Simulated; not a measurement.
# Na5S2NiO2, a composed functional: a self-consistent calculation at fixed positions

Program: an electronic-structure code (development build), plane waves with its own PAW datasets. The cell is a crystal's, with a point defect. It was generated, and needn't be a real material.

## Input

Lengths are in Å, energies in eV and positions fractional. Keys for the starting density, mixing and convergence are left out.

```yaml
crystal:
  lattice:
    - [4.825724, 0.035445, -0.111435]
    - [0.035445, 4.845271, 0.03493]
    - [-0.195242, 0.0612, 8.67486]
  atoms:
    - { symbol: Na, position: [0.006505, 0.958565, 0.498808] }
    - { symbol: S, position: [0.523532, 0.50993, 0.517403] }
    - { symbol: Na, position: [0.993307, 0.484999, 0.252515] }
    - { symbol: Na, position: [0.488008, 0.985186, 0.262577] }
    - { symbol: Na, position: [0.004646, 0.514695, 0.724805] }
    - { symbol: Na, position: [0.497036, 0.981236, 0.739059] }
    - { symbol: Ni, position: [0.988409, 0.996319, 0.993084] }
    - { symbol: O, position: [0.963738, 0.981845, 0.215716] }
    - { symbol: O, position: [0.010045, 0.990955, 0.778807] }
    - { symbol: S, position: [0.651644, 0.50203, 0.998742] }
kpoints:
  mp_grid: { grid: [4, 4, 2], shift: [0.0, 0.0, 0.0] }
magnetization:
  spin_polarized: false
scf:
  occupations: { method: cold, width: 0.0127 }
  lower_state_search: "off"
hamiltonian:
  pseudopotentials: { kind: paw }
  xc: { exchange: { rpw86: 0.38, b88: 0.62 }, correlation: pbe }
basis:
  ecutwfc: 420
```

## Result

- Free energy: -16274.0673 eV per cell, -1627.4067 eV per atom (its zero depends on the PAW datasets)
- Energy extrapolated to zero smearing: -16274.0673 eV per cell
- Valence electrons: 87
- k-points at the start of the run: 20
- Spin: not polarised

Electrons near each atom are the smooth valence density's integral over a sphere (radii in Å: Na 1.40, S 1.32, Ni 1.38, O 0.95). The spheres may overlap, only waves up to 11 Å⁻¹ are summed, and the values aren't ionic charges.

| Atom | Electrons |
|---|---|
| Na 1 | 8.24 |
| S 2 | 5.18 |
| Na 3 | 8.29 |
| Na 4 | 8.24 |
| Na 5 | 8.28 |
| Na 6 | 8.26 |
| Ni 7 | 17.49 |
| O 8 | 5.55 |
| O 9 | 5.57 |
| S 10 | 5.03 |

Long-wave Fourier components of the smooth valence density, as its integral over the cell times exp(-iG·r), in electrons:

| h k l | d, Å | Re | Im |
|---|---|---|---|
| 0 0 1 | 8.667 | 8.32 | 1.30 |
| 0 1 0 | 4.845 | 25.1 | 5.29 |
| 1 0 0 | 4.822 | 27.3 | 5.54 |
| 0 0 2 | 4.334 | -8.50 | -1.72 |
| 1 0 -1 | 4.298 | 10.1 | 4.30 |
| 0 1 1 | 4.256 | 9.16 | -1.57 |
| 0 1 -1 | 4.202 | 11.7 | -2.07 |
| 1 0 1 | 4.134 | 12.9 | 4.50 |
| 1 1 0 | 3.444 | 8.00 | -1.13 |
| 1 -1 0 | 3.392 | 7.84 | -3.52 |
| 1 0 -2 | 3.299 | 6.89 | 3.83 |
| 0 1 2 | 3.254 | 5.91 | 3.87 |
| 1 1 -1 | 3.225 | 10.2 | -2.81 |
| 0 1 -2 | 3.207 | 5.34 | -3.49 |

This state isn't known to be the ground state.
